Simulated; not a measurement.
# Tl2MnSnSe4, r2SCAN: a self-consistent calculation at fixed positions

Program: an electronic-structure code (development build), plane waves with its own PAW datasets. The cell is a known structure type with other elements put in, at an estimated volume. It was generated, and needn't be a real material.

## Input

Lengths are in Å, energies in eV and positions fractional. Keys for the starting density, mixing and convergence are left out.

```yaml
crystal:
  lattice:
    - [-4.065932, 4.065932, 3.419977]
    - [4.065932, -4.065932, 3.419977]
    - [4.065932, 4.065932, -3.419977]
  atoms:
    - { symbol: Tl, position: [0.5, 0.0, 0.5] }
    - { symbol: Tl, position: [0.0, 0.5, 0.5] }
    - { symbol: Mn, position: [0.5, 0.5, 0.0] }
    - { symbol: Sn, position: [0.0, 0.0, 0.0] }
    - { symbol: Se, position: [0.4262, 0.4262, 0.3588] }
    - { symbol: Se, position: [0.5738, 0.9326, 0.0] }
    - { symbol: Se, position: [0.0674, 0.0674, 0.6412] }
    - { symbol: Se, position: [0.9326, 0.5738, 0.0] }
kpoints:
  mp_grid: { grid: [4, 4, 3], shift: [0.5, 0.5, 0.5] }
magnetization:
  spin_polarized: false
scf:
  occupations: { method: fermi_dirac }
  lower_state_search: "off"
hamiltonian:
  pseudopotentials: { kind: paw }
  xc: r2scan
basis:
  ecutwfc: 500
```

## Result

- Free energy: -54772.7319 eV per cell, -6846.5915 eV per atom (its zero depends on the PAW datasets)
- Energy extrapolated to zero smearing: -54772.6220 eV per cell
- Valence electrons: 119
- k-points at the start of the run: 16
- Spin: not polarised

Electrons near each atom are the smooth valence density's integral over a sphere (radii in Å: Tl 1.40, Mn 1.40, Sn 1.40, Se 1.40). The spheres may overlap, only waves up to 11 Å⁻¹ are summed, and the values aren't ionic charges.

| Atom | Electrons |
|---|---|
| Tl 1 | 11.16 |
| Tl 2 | 11.16 |
| Mn 3 | 13.92 |
| Sn 4 | 12.13 |
| Se 5 | 14.93 |
| Se 6 | 14.93 |
| Se 7 | 14.93 |
| Se 8 | 14.93 |

Long-wave Fourier components of the smooth valence density, as its integral over the cell times exp(-iG·r), in electrons:

| h k l | d, Å | Re | Im |
|---|---|---|---|
| 0 0 1 | 5.750 | 14.1 | 0.00 |
| 1 -1 0 | 5.750 | 14.1 | 0.00 |
| 0 1 0 | 5.234 | -1.32 | 0.00 |
| 0 1 -1 | 5.234 | -1.32 | 0.00 |
| 1 0 0 | 5.234 | -1.32 | 0.00 |
| 1 0 -1 | 5.234 | -1.32 | 0.00 |
| 1 -1 1 | 4.066 | 7.57 | 0.00 |
| 1 -1 -1 | 4.066 | 7.57 | 0.00 |
| 1 1 -1 | 3.420 | -11.5 | 0.00 |
| 0 1 1 | 3.211 | -2.45 | 31.9 |
| 0 1 -2 | 3.211 | -2.45 | 31.9 |
| 1 0 1 | 3.211 | -2.45 | 31.9 |
| 1 0 -2 | 3.211 | -2.45 | 31.9 |
| 1 -2 0 | 3.211 | -2.45 | 31.9 |

This state isn't known to be the ground state.
